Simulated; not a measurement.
# Pd2La2Pb4, a composed functional: a self-consistent calculation at fixed positions

Program: an electronic-structure code (development build), plane waves with its own PAW datasets. The cell is a known structure type with other elements put in, then strained and with its atoms displaced. It was generated, and needn't be a real material.

## Input

Lengths are in Å, energies in eV and positions fractional. Keys for the starting density, mixing and convergence are left out.

```yaml
crystal:
  lattice:
    - [4.891211, 0.002518, -0.000768]
    - [2.442689, -5.665054, 2.2e-05]
    - [0.001236, 0.000564, -7.884631]
  atoms:
    - { symbol: Pd, position: [0.71093, 0.586911, 0.729622] }
    - { symbol: Pd, position: [0.293999, 0.432946, 0.243987] }
    - { symbol: La, position: [0.43783, 0.153745, 0.745309] }
    - { symbol: La, position: [0.565619, 0.84362, 0.250935] }
    - { symbol: Pb, position: [0.140543, 0.730229, 0.936037] }
    - { symbol: Pb, position: [0.862461, 0.286199, 0.442854] }
    - { symbol: Pb, position: [0.821179, 0.292646, 0.039868] }
    - { symbol: Pb, position: [0.119786, 0.728378, 0.537062] }
kpoints:
  mp_grid: { grid: [4, 3, 3], shift: [0.5, 0.5, 0.5] }
magnetization:
  spin_polarized: false
scf:
  occupations: { method: fermi_dirac }
  lower_state_search: "off"
hamiltonian:
  pseudopotentials: { kind: paw }
  xc: { exchange: { slater: 0.41, pbe: 0.59 }, correlation: pbe }
basis:
  ecutwfc: 420
```

## Result

- Free energy: -73074.6196 eV per cell, -9134.3275 eV per atom (its zero depends on the PAW datasets)
- Energy extrapolated to zero smearing: -73074.5319 eV per cell
- Valence electrons: 114
- k-points at the start of the run: 18
- Spin: not polarised

Electrons near each atom are the smooth valence density's integral over a sphere (radii in Å: Pd 1.40, La 1.40, Pb 1.40). The spheres may overlap, only waves up to 11 Å⁻¹ are summed, and the values aren't ionic charges.

| Atom | Electrons |
|---|---|
| Pd 1 | 17.19 |
| Pd 2 | 17.19 |
| La 3 | 8.13 |
| La 4 | 8.13 |
| Pb 5 | 12.06 |
| Pb 6 | 12.08 |
| Pb 7 | 12.07 |
| Pb 8 | 12.09 |

Long-wave Fourier components of the smooth valence density, as its integral over the cell times exp(-iG·r), in electrons:

| h k l | d, Å | Re | Im |
|---|---|---|---|
| 0 0 1 | 7.885 | -2.09 | 0.15 |
| 0 1 0 | 5.666 | -27.7 | 2.34 |
| 0 1 -1 | 4.602 | 15.7 | -3.59 |
| 0 1 1 | 4.601 | -14.3 | -0.11 |
| 1 0 0 | 4.492 | 5.41 | 2.38 |
| 1 1 0 | 4.489 | 9.35 | 1.37 |
| 0 0 2 | 3.942 | -8.29 | -0.56 |
| 1 0 1 | 3.904 | -15.7 | 0.07 |
| 1 0 -1 | 3.903 | 10.8 | -2.24 |
| 1 1 1 | 3.901 | 14.9 | 0.07 |
| 1 1 -1 | 3.901 | -9.05 | 4.05 |
| 0 1 -2 | 3.236 | 11.4 | -4.29 |
| 0 1 2 | 3.236 | 11.8 | 1.75 |
| 1 -1 0 | 2.991 | -11.8 | -3.14 |

This state isn't known to be the ground state.
